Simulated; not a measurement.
# TiLiS2, HSE06: a self-consistent calculation at fixed positions

Program: an electronic-structure code (development build), plane waves with its own PAW datasets. The cell is a crystal's, with a point defect. It was generated, and needn't be a real material.

## Input

Lengths are in Å, energies in eV and positions fractional. Keys for the starting density, mixing and convergence are left out.

```yaml
crystal:
  lattice:
    - [1.770495, 3.075999, -0.003056]
    - [-1.738702, 3.057643, -0.021487]
    - [0.032972, -0.025349, 6.264209]
  atoms:
    - { symbol: Ti, position: [0.009683, 0.991031, 0.003637], spin: 1.0 }
    - { symbol: Li, position: [0.334993, 0.353997, 0.230108] }
    - { symbol: S, position: [0.647495, 0.679459, 0.76464] }
    - { symbol: S, position: [0.993561, 0.007994, 0.482291] }
kpoints:
  mp_grid: { grid: [6, 6, 3], shift: [0, 0, 0] }
magnetization:
  spin_polarized: true
scf:
  occupations: { method: fermi_dirac }
hamiltonian:
  pseudopotentials: { kind: paw }
  xc: hse06
basis:
  ecutwfc: 420
```

## Result

- Free energy: -4508.7261 eV per cell, -1127.1815 eV per atom (its zero depends on the PAW datasets)
- Energy extrapolated to zero smearing: -4508.7085 eV per cell
- Valence electrons: 27
- k-points at the start of the run: 56
- Spin: collinear
- Total spin moment of the cell: about 1.0 μB

Electrons near each atom are the smooth valence density's integral over a sphere (radii in Å: Ti 1.40, Li 1.40, S 1.32). The spheres may overlap, only waves up to 11 Å⁻¹ are summed, and the values aren't ionic charges. The spin moments are the program's own, from other spheres that don't overlap.

| Atom | Electrons | Spin moment, μB |
|---|---|---|
| Ti 1 | 10.73 | 0.98 |
| Li 2 | 3.05 | 0.12 |
| S 3 | 5.29 | -0.20 |
| S 4 | 5.15 | -0.35 |

Long-wave Fourier components of the smooth valence density, as its integral over the cell times exp(-iG·r), in electrons:

| h k l | d, Å | Re | Im |
|---|---|---|---|
| 0 0 1 | 6.264 | 6.14 | 1.58 |
| 0 0 2 | 3.132 | 5.62 | 0.62 |
| 1 1 0 | 3.067 | 8.05 | -0.69 |
| 1 0 0 | 3.059 | 7.40 | 0.17 |
| 0 1 0 | 3.032 | 7.61 | 1.19 |
| 1 1 -1 | 2.763 | 0.80 | 0.74 |
| 1 0 1 | 2.755 | 1.04 | -1.33 |
| 1 1 1 | 2.745 | 7.86 | -0.84 |
| 1 0 -1 | 2.744 | 7.45 | 0.38 |
| 0 1 -1 | 2.743 | 7.60 | 0.85 |
| 0 1 1 | 2.715 | 1.01 | 0.29 |
| 1 1 -2 | 2.200 | 6.97 | -0.46 |
| 1 0 2 | 2.194 | 7.34 | 0.13 |
| 0 1 -2 | 2.193 | 8.42 | 0.30 |

This state isn't known to be the ground state. A hybrid can settle in a wrong state on a partly filled d or f shell, so these values are doubtful.
